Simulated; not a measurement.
# H2O4In2, r2SCAN: a self-consistent calculation at fixed positions

Program: an electronic-structure code (development build), plane waves with its own PAW datasets. The cell is a known structure type with other elements put in, at an estimated volume, with no exact symmetry. It was generated, and needn't be a real material.

## Input

Lengths are in Å, energies in eV and positions fractional. Keys for the starting density, mixing and convergence are left out.

```yaml
crystal:
  lattice:
    - [5.25294326, 0.05809585, -0.00465547]
    - [0.05036488, 4.44963089, 0.01233719]
    - [-0.00289459, 0.0088476, 3.24054106]
  atoms:
    - { symbol: H, position: [0.499549, 0.206202, 0.040686] }
    - { symbol: H, position: [0.028008, 0.753272, 0.489798] }
    - { symbol: O, position: [0.599797, 0.013406, 0.023487] }
    - { symbol: O, position: [0.120904, 0.984318, 0.478939] }
    - { symbol: O, position: [0.35797, 0.475808, 0.996208] }
    - { symbol: O, position: [0.877063, 0.505668, 0.533027] }
    - { symbol: In, position: [0.006675, 0.28266, 0.021649] }
    - { symbol: In, position: [0.495717, 0.756001, 0.521456] }
kpoints:
  mp_grid: { grid: [4, 4, 6], shift: [0.0, 0.0, 0.0] }
magnetization:
  spin_polarized: false
scf:
  occupations: { method: fermi_dirac }
  lower_state_search: "off"
hamiltonian:
  pseudopotentials: { kind: paw }
  xc: r2scan
basis:
  ecutwfc: 500
```

## Result

- Free energy: -13531.0754 eV per cell, -1691.3844 eV per atom (its zero depends on the PAW datasets)
- Energy extrapolated to zero smearing: -13531.0754 eV per cell
- Valence electrons: 52
- k-points at the start of the run: 52
- Spin: not polarised

Electrons near each atom are the smooth valence density's integral over a sphere (radii in Å: H 0.66, O 0.95, In 1.40). The spheres may overlap, only waves up to 11 Å⁻¹ are summed, and the values aren't ionic charges.

| Atom | Electrons |
|---|---|
| H 1 | 1.06 |
| H 2 | 0.79 |
| O 3 | 5.96 |
| O 4 | 5.84 |
| O 5 | 5.80 |
| O 6 | 5.84 |
| In 7 | 11.91 |
| In 8 | 11.71 |

Long-wave Fourier components of the smooth valence density, as the integral over the cell of the density times exp(-iG·r), in electrons:

| h k l | d, Å | Re | Im |
|---|---|---|---|
| 1 0 0 | 5.252 | 0.00 | -1.90 |
| 0 1 0 | 4.449 | -1.43 | -0.33 |
| 1 1 0 | 3.433 | -3.13 | -14.1 |
| 1 -1 0 | 3.358 | -2.86 | 13.8 |
| 0 0 1 | 3.240 | 0.10 | -0.41 |
| 1 0 -1 | 2.760 | 1.27 | 0.20 |
| 1 0 1 | 2.756 | 0.11 | -2.04 |
| 0 1 1 | 2.626 | -3.38 | -17.4 |
| 2 0 0 | 2.626 | 14.9 | -0.19 |
| 0 1 -1 | 2.612 | 0.35 | -13.5 |
| 1 1 1 | 2.360 | -2.08 | 10.3 |
| 1 1 -1 | 2.353 | -3.33 | 10.9 |
| 1 -1 -1 | 2.338 | -1.24 | 9.96 |
| 1 -1 1 | 2.325 | -0.64 | 9.53 |

This state isn't known to be the ground state.
